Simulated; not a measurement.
# Ge3Ti3La3, PBE: a self-consistent calculation at fixed positions

Program: an electronic-structure code (development build), plane waves with its own PAW datasets. The cell is a known structure type with other elements put in, then strained and with its atoms displaced. It was generated, and needn't be a real material.

## Input

Lengths are in Å, energies in eV and positions fractional. Keys for the starting density, mixing and convergence are left out.

```yaml
crystal:
  lattice:
    - [7.576723, 0.051798, 0.062773]
    - [-3.743503, 6.705638, 0.007216]
    - [0.037951, 0.026949, 4.626787]
  atoms:
    - { symbol: Ge, position: [0.344133, 0.664711, 0.505594] }
    - { symbol: Ge, position: [0.648421, 0.328662, 0.494778] }
    - { symbol: Ge, position: [0.996432, 0.996125, 0.022801] }
    - { symbol: Ti, position: [0.237703, 6.1e-05, 0.481892] }
    - { symbol: Ti, position: [0.757553, 0.773111, 0.493589] }
    - { symbol: Ti, position: [0.995616, 0.24651, 0.489077] }
    - { symbol: La, position: [0.58683, 0.003169, 0.003974] }
    - { symbol: La, position: [0.417741, 0.409034, 0.011772] }
    - { symbol: La, position: [0.001685, 0.58455, 0.013709] }
kpoints:
  mp_grid: { grid: [3, 3, 4], shift: [0.0, 0.5, 0.5] }
magnetization:
  spin_polarized: false
scf:
  occupations: { method: fermi_dirac }
  lower_state_search: "off"
hamiltonian:
  pseudopotentials: { kind: paw }
  xc: pbe
basis:
  ecutwfc: 420
```

## Result

- Free energy: -39137.8027 eV per cell, -4348.6447 eV per atom (its zero depends on the PAW datasets)
- Energy extrapolated to zero smearing: -39137.5627 eV per cell
- Valence electrons: 111
- k-points at the start of the run: 18
- Spin: not polarised

Electrons near each atom are the smooth valence density's integral over a sphere (radii in Å: Ge 1.40, Ti 1.40, La 1.40). The spheres may overlap, only waves up to 11 Å⁻¹ are summed, and the values aren't ionic charges.

| Atom | Electrons |
|---|---|
| Ge 1 | 12.91 |
| Ge 2 | 12.92 |
| Ge 3 | 12.89 |
| Ti 4 | 10.56 |
| Ti 5 | 10.57 |
| Ti 6 | 10.54 |
| La 7 | 8.22 |
| La 8 | 8.23 |
| La 9 | 8.19 |

Long-wave Fourier components of the smooth valence density, as its integral over the cell times exp(-iG·r), in electrons:

| h k l | d, Å | Re | Im |
|---|---|---|---|
| 0 1 0 | 6.731 | 6.49 | -0.55 |
| 1 0 0 | 6.640 | 3.67 | 0.38 |
| 1 -1 0 | 6.564 | 6.86 | 0.59 |
| 0 0 1 | 4.626 | -19.7 | -5.11 |
| 1 1 0 | 3.884 | 18.6 | -2.80 |
| 1 -2 0 | 3.838 | 20.4 | -6.30 |
| 0 1 1 | 3.833 | 6.94 | -1.77 |
| 1 0 1 | 3.832 | 9.72 | -1.95 |
| 1 -1 1 | 3.797 | 5.75 | -3.04 |
| 0 1 -1 | 3.792 | 8.65 | 2.27 |
| 2 -1 0 | 3.788 | 16.2 | 6.22 |
| 1 -1 -1 | 3.766 | 8.20 | 0.73 |
| 1 0 -1 | 3.761 | 9.92 | 2.57 |
| 0 2 0 | 3.365 | 1.15 | 1.95 |

This state isn't known to be the ground state.
